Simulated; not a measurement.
# Y2Ti2N4, BLYP with spin-orbit coupling: a self-consistent calculation at fixed positions

Program: an electronic-structure code (development build), plane waves with its own PAW datasets. The cell is a known structure type with other elements put in, then strained and with its atoms displaced. It was generated, and needn't be a real material.

## Input

Lengths are in Å, energies in eV and positions fractional. Keys for the starting density, mixing and convergence are left out.

```yaml
crystal:
  lattice:
    - [3.972782, 0.023402, 0.055914]
    - [0.021479, 3.51197, -0.126231]
    - [0.107128, -0.263498, 7.426002]
  atoms:
    - { symbol: "Y", position: [0.272076, 0.779089, 0.853367] }
    - { symbol: "Y", position: [0.758005, 0.271211, 0.148079] }
    - { symbol: Ti, position: [0.252449, 0.757255, 0.420599], spin: 1, spin_axis: [0.01442, -0.03546, 0.99927] }
    - { symbol: Ti, position: [0.725621, 0.240986, 0.586033], spin: 1, spin_axis: [0.01442, -0.03546, 0.99927] }
    - { symbol: "N", position: [0.255202, 0.247952, 0.521625] }
    - { symbol: "N", position: [0.773862, 0.742521, 0.464862] }
    - { symbol: "N", position: [0.256458, 0.747758, 0.169482] }
    - { symbol: "N", position: [0.762092, 0.224745, 0.826452] }
kpoints:
  mp_grid: { grid: [5, 5, 3], shift: [0.0, 0.5, 0.0] }
magnetization:
  noncollinear: true
  spin_orbit: true
scf:
  occupations: { method: fermi_dirac, width: 0.1426 }
hamiltonian:
  pseudopotentials: { kind: paw_fr }
  xc: blyp
basis:
  ecutwfc: 420
```

## Result

- Free energy: -14288.5412 eV per cell, -1786.0676 eV per atom (its zero depends on the PAW datasets)
- Energy extrapolated to zero smearing: -14288.4343 eV per cell
- Valence electrons: 66
- k-points at the start of the run: 75
- Spin: spinor wavefunctions, with every site's spin moment under 0.01 μB

Electrons near each atom are the smooth valence density's integral over a sphere (radii in Å: Y 1.40, Ti 1.40, N 1.02). The spheres may overlap, only waves up to 11 Å⁻¹ are summed, and the values aren't ionic charges.

| Atom | Electrons |
|---|---|
| Y 1 | 8.97 |
| Y 2 | 8.94 |
| Ti 3 | 12.46 |
| Ti 4 | 12.33 |
| N 5 | 5.16 |
| N 6 | 5.11 |
| N 7 | 4.90 |
| N 8 | 4.95 |

Long-wave Fourier components of the smooth valence density, as its integral over the cell times exp(-iG·r), in electrons:

| h k l | d, Å | Re | Im |
|---|---|---|---|
| 0 0 1 | 7.409 | -12.3 | -0.01 |
| 1 0 0 | 3.971 | -1.48 | -0.11 |
| 0 0 2 | 3.705 | 8.09 | 0.20 |
| 1 0 1 | 3.543 | -3.31 | -1.04 |
| 0 1 0 | 3.505 | 1.58 | 0.02 |
| 1 0 -1 | 3.458 | 4.28 | 1.49 |
| 0 1 -1 | 3.260 | -6.70 | -2.14 |
| 0 1 1 | 3.084 | 6.30 | 2.07 |
| 1 0 2 | 2.749 | 12.9 | -0.46 |
| 1 0 -2 | 2.670 | -12.8 | -1.48 |
| 1 1 0 | 2.646 | 21.7 | -0.71 |
| 0 1 -2 | 2.642 | 17.0 | -1.16 |
| 1 -1 0 | 2.610 | -21.8 | -1.27 |
| 1 -1 1 | 2.520 | -3.28 | 1.07 |

This state isn't known to be the ground state.
